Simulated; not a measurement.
# HgSYb3, HSE06: a self-consistent calculation at fixed positions

Program: an electronic-structure code (development build), plane waves with its own PAW datasets. The cell is a known structure type with other elements put in, at an estimated volume. It was generated, and needn't be a real material.

## Input

Lengths are in Å, energies in eV and positions fractional. Keys for the starting density, mixing and convergence are left out.

```yaml
crystal:
  lattice:
    - [4.99033293, 0.0, 0.0]
    - [0.0, 4.99033293, 0.0]
    - [0.0, 0.0, 4.99033293]
  atoms:
    - { symbol: Hg, position: [0.0, 0.0, 0.0], spin: 0.0 }
    - { symbol: S, position: [0.5, 0.5, 0.5], spin: 0.0 }
    - { symbol: Yb, position: [0.0, 0.5, 0.5], spin: 1.0 }
    - { symbol: Yb, position: [0.5, 0.0, 0.5], spin: 1.0 }
    - { symbol: Yb, position: [0.5, 0.5, 0.0], spin: 1.0 }
kpoints:
  mp_grid: { grid: [2, 2, 2], shift: [0, 0, 0] }
magnetization:
  spin_polarized: true
scf:
  occupations: { method: fermi_dirac }
hamiltonian:
  pseudopotentials: { kind: paw }
  xc: hse06
basis:
  ecutwfc: 420
```

## Result

The hybrid ran on the mesh above. Its free energy and density were then corrected to a 4×4×4 mesh, by adding the change that a PBE run showed between the two meshes.

- Free energy: -56104.2363 eV per cell, -11220.8473 eV per atom (its zero depends on the PAW datasets)
- Valence electrons: 98
- k-points at the start of the run: 4
- Spin: collinear
- Total spin moment of the cell: about -1.0 μB

Electrons near each atom are the smooth valence density's integral over a sphere (radii in Å: Hg 1.40, S 1.32, Yb 1.40). The spheres may overlap, only waves up to 11 Å⁻¹ are summed, and the values aren't ionic charges. The spin moments are the program's own, from other spheres that don't overlap.

| Atom | Electrons | Spin moment, μB |
|---|---|---|
| Hg 1 | 18.58 | -0.14 |
| S 2 | 5.94 | 0.00 |
| Yb 3 | 22.27 | -0.04 |
| Yb 4 | 22.27 | -0.04 |
| Yb 5 | 22.27 | -0.04 |

Long-wave Fourier components of the smooth valence density, as its integral over the cell times exp(-iG·r), in electrons:

| h k l | d, Å | Re | Im |
|---|---|---|---|
| 0 0 1 | 4.990 | -8.16 | 0.00 |
| 0 1 0 | 4.990 | -8.16 | 0.00 |
| 1 0 0 | 4.990 | -8.16 | 0.00 |
| 0 1 1 | 3.529 | -0.46 | 0.00 |
| 0 1 -1 | 3.529 | -0.46 | 0.00 |
| 1 0 1 | 3.529 | -0.46 | 0.00 |
| 1 0 -1 | 3.529 | -0.46 | 0.00 |
| 1 1 0 | 3.529 | -0.46 | 0.00 |
| 1 -1 0 | 3.529 | -0.46 | 0.00 |
| 1 1 1 | 2.881 | 57.9 | 0.00 |
| 1 1 -1 | 2.881 | 57.9 | 0.00 |
| 1 -1 1 | 2.881 | 57.9 | 0.00 |
| 1 -1 -1 | 2.881 | 57.9 | 0.00 |
| 0 0 2 | 2.495 | 56.4 | 0.00 |

This state isn't known to be the ground state.
